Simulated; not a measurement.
# Rb4Ga4H8, r2SCAN: a self-consistent calculation at fixed positions

Program: an electronic-structure code (development build), plane waves with its own PAW datasets. The cell is disordered. It was generated, and needn't be a real material.

## Input

Lengths are in Å, energies in eV and positions fractional. Keys for the starting density, mixing and convergence are left out.

```yaml
crystal:
  lattice:
    - [7.073712, 1.098915, 0.395719]
    - [-1.055453, 6.561765, 2.395324]
    - [-0.587371, 0.811651, 7.369529]
  atoms:
    - { symbol: Rb, position: [0.822797, 0.753927, 0.308759] }
    - { symbol: Rb, position: [0.996977, 0.569086, 0.91214] }
    - { symbol: Rb, position: [0.837303, 0.158423, 0.728521] }
    - { symbol: Rb, position: [0.343687, 0.112607, 0.977599] }
    - { symbol: Ga, position: [0.052591, 0.139427, 0.345751] }
    - { symbol: Ga, position: [0.459522, 0.004924, 0.582172] }
    - { symbol: Ga, position: [0.571871, 0.721025, 0.950082] }
    - { symbol: Ga, position: [0.234842, 0.767297, 0.491119] }
    - { symbol: H, position: [0.625948, 0.725241, 0.63121] }
    - { symbol: H, position: [0.453209, 0.310018, 0.554623] }
    - { symbol: H, position: [0.297064, 0.712151, 0.02862] }
    - { symbol: H, position: [0.502004, 0.660628, 0.509827] }
    - { symbol: H, position: [0.6298, 0.399969, 0.119341] }
    - { symbol: H, position: [0.712679, 0.165562, 0.159439] }
    - { symbol: H, position: [0.679354, 0.49949, 0.749135] }
    - { symbol: H, position: [0.492914, 0.561927, 0.788845] }
kpoints:
  mp_grid: { grid: [3, 3, 3], shift: [0.5, 0.0, 0.0] }
magnetization:
  spin_polarized: false
scf:
  occupations: { method: fermi_dirac }
  lower_state_search: "off"
hamiltonian:
  pseudopotentials: { kind: paw }
  xc: r2scan
basis:
  ecutwfc: 500
```

## Result

- Free energy: -28392.5798 eV per cell, -1774.5362 eV per atom (its zero depends on the PAW datasets)
- Energy extrapolated to zero smearing: -28392.4983 eV per cell
- Valence electrons: 96
- k-points at the start of the run: 14
- Spin: not polarised

Electrons near each atom are the smooth valence density's integral over a sphere (radii in Å: Rb 1.40, Ga 1.40, H 0.66). The spheres may overlap, only waves up to 11 Å⁻¹ are summed, and the values aren't ionic charges.

| Atom | Electrons |
|---|---|
| Rb 1 | 7.50 |
| Rb 2 | 7.49 |
| Rb 3 | 7.49 |
| Rb 4 | 7.47 |
| Ga 5 | 11.73 |
| Ga 6 | 11.79 |
| Ga 7 | 11.88 |
| Ga 8 | 11.84 |
| H 9 | 0.51 |
| H 10 | 0.54 |
| H 11 | 0.59 |
| H 12 | 0.56 |
| H 13 | 0.51 |
| H 14 | 0.54 |
| H 15 | 0.56 |
| H 16 | 0.55 |

Long-wave Fourier components of the smooth valence density, as its integral over the cell times exp(-iG·r), in electrons:

| h k l | d, Å | Re | Im |
|---|---|---|---|
| 1 0 0 | 7.168 | -4.56 | -4.66 |
| 0 0 1 | 6.644 | -7.81 | 5.53 |
| 0 1 0 | 6.311 | 18.1 | 14.2 |
| 0 1 1 | 6.163 | -18.5 | -1.48 |
| 1 0 -1 | 4.908 | -2.56 | 27.1 |
| 1 0 1 | 4.839 | -8.91 | -2.87 |
| 1 1 0 | 4.781 | -5.99 | -20.7 |
| 1 -1 0 | 4.694 | -5.96 | 3.29 |
| 1 1 1 | 4.685 | -15.2 | -5.22 |
| 1 -1 -1 | 4.662 | 14.6 | 20.0 |
| 0 1 -1 | 3.802 | -14.2 | 2.78 |
| 0 1 2 | 3.705 | -4.71 | 12.4 |
| 2 0 0 | 3.584 | 10.5 | 0.99 |
| 0 2 1 | 3.530 | 0.85 | 2.19 |

This state isn't known to be the ground state.
